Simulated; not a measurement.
# AlF2, revPBE0: a self-consistent calculation at fixed positions

Program: an electronic-structure code (development build), plane waves with its own PAW datasets. The system is an isolated atom, molecule or cluster in a periodic box.

## Input

Lengths are in Å, energies in eV and positions fractional. Keys for the starting density, mixing and convergence are left out.

```yaml
crystal:
  lattice:
    - [11.410763, 0.0, 0.0]
    - [0.0, 10.370924, 0.0]
    - [0.0, 0.0, 13.377067]
  atoms:
    - { symbol: Al, position: [0.500786554, 0.503255768, 0.496652526] }
    - { symbol: F, position: [0.451236661, 0.503520135, 0.384909099] }
    - { symbol: F, position: [0.548763339, 0.496479865, 0.615090901] }
kpoints:
  mp_grid: { grid: [1, 1, 1], shift: [0, 0, 0] }
magnetization:
  spin_polarized: false
scf:
  occupations: { method: fermi_dirac }
hamiltonian:
  pseudopotentials: { kind: paw }
  xc: revpbe0
total_charge: -1
basis:
  ecutwfc: 420
```

## Result

- Free energy: -2161.1981 eV per cell, -720.3994 eV per atom (its zero depends on the PAW datasets)
- Valence electrons: 18
- k-points at the start of the run: 1
- Spin: not polarised

Electrons near each atom are the smooth valence density's integral over a sphere (radii in Å: Al 1.40, F 0.96). The spheres may overlap, only waves up to 11 Å⁻¹ are summed, and the values aren't ionic charges.

| Atom | Electrons |
|---|---|
| Al 1 | 3.96 |
| F 2 | 6.80 |
| F 3 | 6.77 |

Long-wave Fourier components of the smooth valence density, as its integral over the cell times exp(-iG·r), in electrons:

| h k l | d, Å | Re | Im |
|---|---|---|---|
| 0 0 1 | 13.377 | -13.7 | -0.05 |
| 1 0 0 | 11.411 | -16.4 | 0.04 |
| 0 1 0 | 10.371 | -16.9 | 0.08 |
| 1 0 1 | 8.681 | 9.72 | 0.00 |
| 1 0 -1 | 8.681 | 15.4 | -0.07 |
| 0 1 1 | 8.196 | 13.1 | -0.04 |
| 0 1 -1 | 8.196 | 12.7 | -0.10 |
| 1 1 0 | 7.675 | 15.7 | -0.09 |
| 1 -1 0 | 7.675 | 15.5 | 0.03 |
| 0 0 2 | 6.689 | 3.71 | 0.07 |
| 1 1 1 | 6.657 | -9.35 | 0.06 |
| 1 1 -1 | 6.657 | -14.5 | 0.11 |
| 1 -1 1 | 6.657 | -8.83 | -0.06 |
| 1 -1 -1 | 6.657 | -14.7 | 0.00 |

This state isn't known to be the ground state.
